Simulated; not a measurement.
# InO6SbBr2, r2SCAN: a self-consistent calculation at fixed positions

Program: an electronic-structure code (development build), plane waves with its own PAW datasets. The cell is a known structure type with other elements put in, then strained and with its atoms displaced. It was generated, and needn't be a real material.

## Input

Lengths are in Å, energies in eV and positions fractional. Keys for the starting density, mixing and convergence are left out.

```yaml
crystal:
  lattice:
    - [0.06918, 4.052234, 4.093071]
    - [3.873721, 0.098918, 4.063333]
    - [3.921868, 4.070644, 0.05077]
  atoms:
    - { symbol: In, position: [0.500235, 0.504353, 0.514431] }
    - { symbol: O, position: [0.755508, 0.249527, 0.227581] }
    - { symbol: O, position: [0.201769, 0.790936, 0.223313] }
    - { symbol: O, position: [0.237938, 0.803357, 0.750176] }
    - { symbol: O, position: [0.78055, 0.194971, 0.738756] }
    - { symbol: O, position: [0.253537, 0.250536, 0.755989] }
    - { symbol: O, position: [0.792045, 0.769856, 0.252035] }
    - { symbol: Sb, position: [0.026328, 0.01435, 0.979713] }
    - { symbol: Br, position: [0.235359, 0.261225, 0.25309] }
    - { symbol: Br, position: [0.764894, 0.76787, 0.738507] }
kpoints:
  mp_grid: { grid: [4, 4, 4], shift: [0.5, 0.5, 0.5] }
magnetization:
  spin_polarized: false
scf:
  occupations: { method: fermi_dirac }
  lower_state_search: "off"
hamiltonian:
  pseudopotentials: { kind: paw }
  xc: r2scan
basis:
  ecutwfc: 500
```

## Result

- Free energy: -21091.8261 eV per cell, -2109.1826 eV per atom (its zero depends on the PAW datasets)
- Energy extrapolated to zero smearing: -21091.6786 eV per cell
- Valence electrons: 78
- k-points at the start of the run: 32
- Spin: not polarised

Electrons near each atom are the smooth valence density's integral over a sphere (radii in Å: In 1.40, O 0.95, Sb 1.40, Br 1.40). The spheres may overlap, only waves up to 11 Å⁻¹ are summed, and the values aren't ionic charges.

| Atom | Electrons |
|---|---|
| In 1 | 11.67 |
| O 2 | 5.72 |
| O 3 | 5.84 |
| O 4 | 5.92 |
| O 5 | 5.65 |
| O 6 | 5.74 |
| O 7 | 5.60 |
| Sb 8 | 15.58 |
| Br 9 | 5.69 |
| Br 10 | 5.69 |

Long-wave Fourier components of the smooth valence density, as its integral over the cell times exp(-iG·r), in electrons:

| h k l | d, Å | Re | Im |
|---|---|---|---|
| 1 1 1 | 4.672 | 4.54 | -0.86 |
| 0 0 1 | 4.596 | 2.45 | 2.41 |
| 1 0 0 | 4.562 | 6.64 | -2.00 |
| 0 1 0 | 4.520 | 7.21 | -0.93 |
| 1 1 0 | 4.052 | 21.8 | -0.59 |
| 1 0 1 | 4.010 | 22.1 | -3.95 |
| 0 1 1 | 3.862 | 21.2 | 1.50 |
| 2 1 1 | 2.879 | 12.9 | -3.42 |
| 1 1 2 | 2.824 | 11.7 | -6.64 |
| 0 1 -1 | 2.822 | 11.8 | -2.94 |
| 1 2 1 | 2.803 | 11.9 | 2.92 |
| 1 0 -1 | 2.789 | 10.9 | -0.99 |
| 1 -1 0 | 2.741 | 12.6 | -2.37 |
| 2 2 1 | 2.454 | 0.77 | -1.36 |

This state isn't known to be the ground state.
